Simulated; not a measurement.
# Fe3NCr3, PBE with spin-orbit coupling: a self-consistent calculation at fixed positions

Program: an electronic-structure code (development build), plane waves with its own PAW datasets. The cell is a known structure type with other elements put in, at an estimated volume. It was generated, and needn't be a real material.

## Input

Lengths are in Å, energies in eV and positions fractional. Keys for the starting density, mixing and convergence are left out.

```yaml
crystal:
  lattice:
    - [4.05174139, 0.0, 0.0]
    - [0.0, 4.05174139, 0.0]
    - [0.0, 0.0, 4.05174139]
  atoms:
    - { symbol: Fe, position: [0.0, 0.5, 0.5], spin: 4, spin_axis: [0.0, 0.0, 1.0] }
    - { symbol: Fe, position: [0.5, 0.0, 0.5], spin: 4, spin_axis: [0.0, 0.0, 1.0] }
    - { symbol: Fe, position: [0.5, 0.5, 0.0], spin: 4, spin_axis: [0.0, 0.0, 1.0] }
    - { symbol: "N", position: [0.5, 0.5, 0.5] }
    - { symbol: Cr, position: [0.5, 0.0, 0.0], spin: 3, spin_axis: [0.0, 0.0, 1.0] }
    - { symbol: Cr, position: [0.0, 0.5, 0.0], spin: 3, spin_axis: [0.0, 0.0, 1.0] }
    - { symbol: Cr, position: [0.0, 0.0, 0.5], spin: 3, spin_axis: [0.0, 0.0, 1.0] }
kpoints:
  mp_grid: { grid: [5, 5, 5], shift: [0.5, 0.5, 0.5] }
magnetization:
  noncollinear: true
  spin_orbit: true
scf:
  occupations: { method: fermi_dirac }
hamiltonian:
  pseudopotentials: { kind: paw_fr }
  xc: pbe
basis:
  ecutwfc: 420
```

## Result

- Free energy: -23948.4308 eV per cell, -3421.2044 eV per atom (its zero depends on the PAW datasets)
- Energy extrapolated to zero smearing: -23948.3306 eV per cell
- Valence electrons: 95
- k-points at the start of the run: 18
- Spin: spinor wavefunctions, with every site's spin moment under 0.01 μB

Electrons near each atom are the smooth valence density's integral over a sphere (radii in Å: Fe 1.40, N 1.02, Cr 1.40). The spheres may overlap, only waves up to 11 Å⁻¹ are summed, and the values aren't ionic charges.

| Atom | Electrons |
|---|---|
| Fe 1 | 17.70 |
| Fe 2 | 17.70 |
| Fe 3 | 17.70 |
| N 4 | 5.00 |
| Cr 5 | 15.05 |
| Cr 6 | 15.05 |
| Cr 7 | 15.05 |

Long-wave Fourier components of the smooth valence density, as its integral over the cell times exp(-iG·r), in electrons:

| h k l | d, Å | Re | Im |
|---|---|---|---|
| 0 0 1 | 4.052 | -6.06 | 0.00 |
| 0 1 0 | 4.052 | -6.06 | 0.00 |
| 1 0 0 | 4.052 | -6.06 | 0.00 |
| 0 1 1 | 2.865 | -17.2 | 0.00 |
| 0 1 -1 | 2.865 | -17.2 | 0.00 |
| 1 0 1 | 2.865 | -17.2 | 0.00 |
| 1 0 -1 | 2.865 | -17.2 | 0.00 |
| 1 1 0 | 2.865 | -17.2 | 0.00 |
| 1 -1 0 | 2.865 | -17.2 | 0.00 |
| 1 1 1 | 2.339 | 3.19 | 0.00 |
| 1 1 -1 | 2.339 | 3.19 | 0.00 |
| 1 -1 1 | 2.339 | 3.19 | 0.00 |
| 1 -1 -1 | 2.339 | 3.19 | 0.00 |
| 0 0 2 | 2.026 | 47.8 | 0.00 |

This state isn't known to be the ground state.
